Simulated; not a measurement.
# AlHf7O16, r2SCAN: a self-consistent calculation at fixed positions

Program: an electronic-structure code (development build), plane waves with its own PAW datasets. The cell is a crystal's, with a point defect. It was generated, and needn't be a real material.

## Input

Lengths are in Å, energies in eV and positions fractional. Keys for the starting density, mixing and convergence are left out.

```yaml
crystal:
  lattice:
    - [0.0, 5.15579728, 5.15579728]
    - [5.15579728, 0.0, 5.15579728]
    - [5.15579728, 5.15579728, 0.0]
  atoms:
    - { symbol: Al, position: [0.0, 0.0, 0.0] }
    - { symbol: Hf, position: [0.0, 0.0, 0.5] }
    - { symbol: Hf, position: [0.0, 0.5, 0.0] }
    - { symbol: Hf, position: [0.0, 0.5, 0.5] }
    - { symbol: Hf, position: [0.5, 0.0, 0.0] }
    - { symbol: Hf, position: [0.5, 0.0, 0.5] }
    - { symbol: Hf, position: [0.5, 0.5, 0.0] }
    - { symbol: Hf, position: [0.5, 0.5, 0.5] }
    - { symbol: O, position: [0.124056623, 0.124056623, 0.124056623], spin: 0.125 }
    - { symbol: O, position: [0.124056623, 0.124056623, 0.62783013], spin: 0.125 }
    - { symbol: O, position: [0.124056623, 0.62783013, 0.124056623], spin: 0.125 }
    - { symbol: O, position: [0.125, 0.625, 0.625] }
    - { symbol: O, position: [0.62783013, 0.124056623, 0.124056623], spin: 0.125 }
    - { symbol: O, position: [0.625, 0.125, 0.625] }
    - { symbol: O, position: [0.625, 0.625, 0.125] }
    - { symbol: O, position: [0.625, 0.625, 0.625] }
    - { symbol: O, position: [0.375, 0.375, 0.375] }
    - { symbol: O, position: [0.375, 0.375, 0.875] }
    - { symbol: O, position: [0.375, 0.875, 0.375] }
    - { symbol: O, position: [0.37216987, 0.875943377, 0.875943377], spin: 0.125 }
    - { symbol: O, position: [0.875, 0.375, 0.375] }
    - { symbol: O, position: [0.875943377, 0.37216987, 0.875943377], spin: 0.125 }
    - { symbol: O, position: [0.875943377, 0.875943377, 0.37216987], spin: 0.125 }
    - { symbol: O, position: [0.875943377, 0.875943377, 0.875943377], spin: 0.125 }
kpoints:
  mp_grid: { grid: [3, 3, 3], shift: [0.0, 0.0, 0.0] }
magnetization:
  spin_polarized: true
scf:
  occupations: { method: fermi_dirac, width: 0.0143 }
hamiltonian:
  pseudopotentials: { kind: paw }
  xc: r2scan
basis:
  ecutwfc: 500
```

## Result

- Free energy: -119809.5772 eV per cell, -4992.0657 eV per atom (its zero depends on the PAW datasets)
- Energy extrapolated to zero smearing: -119809.5754 eV per cell
- Valence electrons: 281
- k-points at the start of the run: 4
- Spin: collinear, with every site's spin moment under 0.01 μB

Electrons near each atom are the smooth valence density's integral over a sphere (radii in Å: Al 1.40, Hf 1.40, O 0.95). The spheres may overlap, only waves up to 11 Å⁻¹ are summed, and the values aren't ionic charges.

| Atom | Electrons |
|---|---|
| Al 1 | 1.90 |
| Hf 2 | 23.91 |
| Hf 3 | 23.91 |
| Hf 4 | 23.91 |
| Hf 5 | 23.91 |
| Hf 6 | 23.91 |
| Hf 7 | 23.91 |
| Hf 8 | 23.91 |
| O 9 | 5.76 |
| O 10 | 5.76 |
| O 11 | 5.76 |
| O 12 | 5.80 |
| O 13 | 5.76 |
| O 14 | 5.80 |
| O 15 | 5.80 |
| O 16 | 5.80 |
| O 17 | 5.80 |
| O 18 | 5.80 |
| O 19 | 5.80 |
| O 20 | 5.76 |
| O 21 | 5.80 |
| O 22 | 5.76 |
| O 23 | 5.76 |
| O 24 | 5.76 |

Long-wave Fourier components of the smooth valence density, as its integral over the cell times exp(-iG·r), in electrons:

| h k l | d, Å | Re | Im |
|---|---|---|---|
| 0 0 1 | 5.953 | -20.7 | 0.00 |
| 0 1 0 | 5.953 | -20.7 | 0.00 |
| 1 0 0 | 5.953 | -20.7 | 0.00 |
| 1 1 1 | 5.953 | -20.7 | 0.00 |
| 0 1 1 | 5.156 | -19.9 | 0.00 |
| 1 0 1 | 5.156 | -19.9 | 0.00 |
| 1 1 0 | 5.156 | -19.9 | 0.00 |
| 1 2 1 | 3.646 | -18.5 | 0.00 |
| 2 1 1 | 3.646 | -18.5 | 0.00 |
| 0 1 -1 | 3.646 | -18.5 | 0.00 |
| 1 0 -1 | 3.646 | -18.5 | 0.00 |
| 1 1 2 | 3.646 | -18.5 | 0.00 |
| 1 -1 0 | 3.646 | -18.5 | 0.00 |
| 0 1 2 | 3.109 | -17.2 | 0.00 |

This state isn't known to be the ground state.
